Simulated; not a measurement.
# Ge2Mn2Yb, PBE +U: a self-consistent calculation at fixed positions

Program: an electronic-structure code (development build), plane waves with its own PAW datasets. The cell matches entry 1521173 of the Crystallography Open Database, at 0.966 times its volume per atom.

## Input

Lengths are in Å, energies in eV and positions fractional. Keys for the starting density, mixing and convergence are left out.

```yaml
crystal:
  lattice:
    - [-1.99842936, 1.99842936, 5.40770082]
    - [1.99842936, -1.99842936, 5.40770082]
    - [1.99842936, 1.99842936, -5.40770082]
  atoms:
    - { symbol: Ge, position: [0.3863, 0.3863, 0.0] }
    - { symbol: Ge, position: [0.6137, 0.6137, 0.0] }
    - { symbol: Mn, position: [0.75, 0.25, 0.5] }
    - { symbol: Mn, position: [0.25, 0.75, 0.5] }
    - { symbol: Yb, position: [0.0, 0.0, 0.0] }
kpoints:
  mp_grid: { grid: [5, 5, 6], shift: [0.0, 0.0, 0.0] }
magnetization:
  spin_polarized: true
scf:
  occupations: { method: tetrahedron }
hamiltonian:
  pseudopotentials: { kind: paw }
  xc: pbe
  hubbard:
    projectors: all-electron-ortho-atomic
    sites: [{ species: Mn, l: d, u_eff: 2.09 }]
basis:
  ecutwfc: 420
```

## Result

- Free energy: -30181.9858 eV per cell, -6036.3972 eV per atom (its zero depends on the PAW datasets)
- Valence electrons: 82
- k-points at the start of the run: 76 (the crystal's symmetry wasn't imposed)
- Spin: collinear
- Total spin moment of the cell: about 0.0 μB

Electrons near each atom are the smooth valence density's integral over a sphere (radii in Å: Ge 1.40, Mn 1.40, Yb 1.40). The spheres may overlap, only waves up to 11 Å⁻¹ are summed, and the values aren't ionic charges. The spin moments are the program's own, from other spheres that don't overlap.

| Atom | Electrons | Spin moment, μB |
|---|---|---|
| Ge 1 | 13.40 | 0.00 |
| Ge 2 | 13.40 | 0.00 |
| Mn 3 | 14.52 | 3.54 |
| Mn 4 | 14.52 | -3.54 |
| Yb 5 | 22.13 | 0.00 |

Long-wave Fourier components of the smooth valence density, as its integral over the cell times exp(-iG·r), in electrons:

| h k l | d, Å | Re | Im |
|---|---|---|---|
| 1 1 -1 | 5.408 | -2.03 | 0.00 |
| 0 1 0 | 3.749 | 2.02 | 0.00 |
| 0 1 -1 | 3.749 | 2.02 | 0.00 |
| 1 0 0 | 3.749 | 2.02 | 0.00 |
| 1 0 -1 | 3.749 | 2.02 | 0.00 |
| 0 0 1 | 2.826 | 14.6 | 0.00 |
| 1 -1 0 | 2.826 | 14.6 | 0.00 |
| 2 2 -2 | 2.704 | 17.1 | 0.00 |
| 1 2 -2 | 2.677 | 25.1 | 0.00 |
| 1 2 -1 | 2.677 | 25.1 | 0.00 |
| 2 1 -2 | 2.677 | 25.1 | 0.00 |
| 2 1 -1 | 2.677 | 25.1 | 0.00 |
| 0 2 -1 | 2.505 | 35.3 | 0.00 |
| 1 1 0 | 2.505 | 35.3 | 0.00 |

This state isn't known to be the ground state.
